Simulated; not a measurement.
# VFe4, r2SCAN: a self-consistent calculation at fixed positions

Program: an electronic-structure code (development build), plane waves with its own PAW datasets. The system is an isolated atom, molecule or cluster in a periodic box.

## Input

Lengths are in Å, energies in eV and positions fractional. Keys for the starting density, mixing and convergence are left out.

```yaml
crystal:
  lattice:
    - [13.227088, 0.0, 0.0]
    - [0.0, 13.036576, 0.0]
    - [0.0, 0.0, 11.168348]
  atoms:
    - { symbol: V, position: [0.499615099, 0.465463478, 0.451169941], spin: 2 }
    - { symbol: Fe, position: [0.359774438, 0.515973941, 0.589963795], spin: 4 }
    - { symbol: Fe, position: [0.454235773, 0.648724731, 0.419888267], spin: 4 }
    - { symbol: Fe, position: [0.346215805, 0.351275269, 0.410036205], spin: 4 }
    - { symbol: Fe, position: [0.653784195, 0.576449395, 0.492658506], spin: 4 }
kpoints:
  mp_grid: { grid: [1, 1, 1], shift: [0.0, 0.0, 0.0] }
magnetization:
  spin_polarized: true
scf:
  occupations: { method: fermi_dirac }
hamiltonian:
  pseudopotentials: { kind: paw }
  xc: r2scan
basis:
  ecutwfc: 500
```

## Result

- Free energy: -20845.5098 eV per cell, -4169.1020 eV per atom (its zero depends on the PAW datasets)
- Energy extrapolated to zero smearing: -20845.4777 eV per cell
- Valence electrons: 77
- k-points at the start of the run: 1
- Spin: collinear
- Total spin moment of the cell: about 11.0 μB

Electrons near each atom are the smooth valence density's integral over a sphere (radii in Å: V 1.40, Fe 1.40). The spheres may overlap, only waves up to 11 Å⁻¹ are summed, and the values aren't ionic charges. The spin moments are the program's own, from other spheres that don't overlap.

| Atom | Electrons | Spin moment, μB |
|---|---|---|
| V 1 | 11.95 | -2.68 |
| Fe 2 | 14.94 | 3.29 |
| Fe 3 | 14.95 | 3.28 |
| Fe 4 | 14.90 | 3.32 |
| Fe 5 | 14.90 | 3.31 |

Long-wave Fourier components of the smooth valence density, as its integral over the cell times exp(-iG·r), in electrons:

| h k l | d, Å | Re | Im |
|---|---|---|---|
| 1 0 0 | 13.227 | -55.5 | -16.5 |
| 0 1 0 | 13.037 | -60.4 | 6.08 |
| 0 0 1 | 11.168 | -67.2 | -12.0 |
| 1 1 0 | 9.285 | 32.2 | 3.54 |
| 1 -1 0 | 9.285 | 54.6 | 17.9 |
| 1 0 1 | 8.533 | 46.5 | 22.3 |
| 1 0 -1 | 8.533 | 50.4 | 1.30 |
| 0 1 1 | 8.482 | 51.2 | -0.83 |
| 0 1 -1 | 8.482 | 55.0 | -11.5 |
| 1 1 1 | 7.140 | -30.5 | -1.73 |
| 1 1 -1 | 7.140 | -26.0 | 0.45 |
| 1 -1 1 | 7.140 | -48.8 | -23.9 |
| 1 -1 -1 | 7.140 | -47.5 | -3.78 |
| 2 0 0 | 6.614 | 11.0 | 22.5 |

This state isn't known to be the ground state.
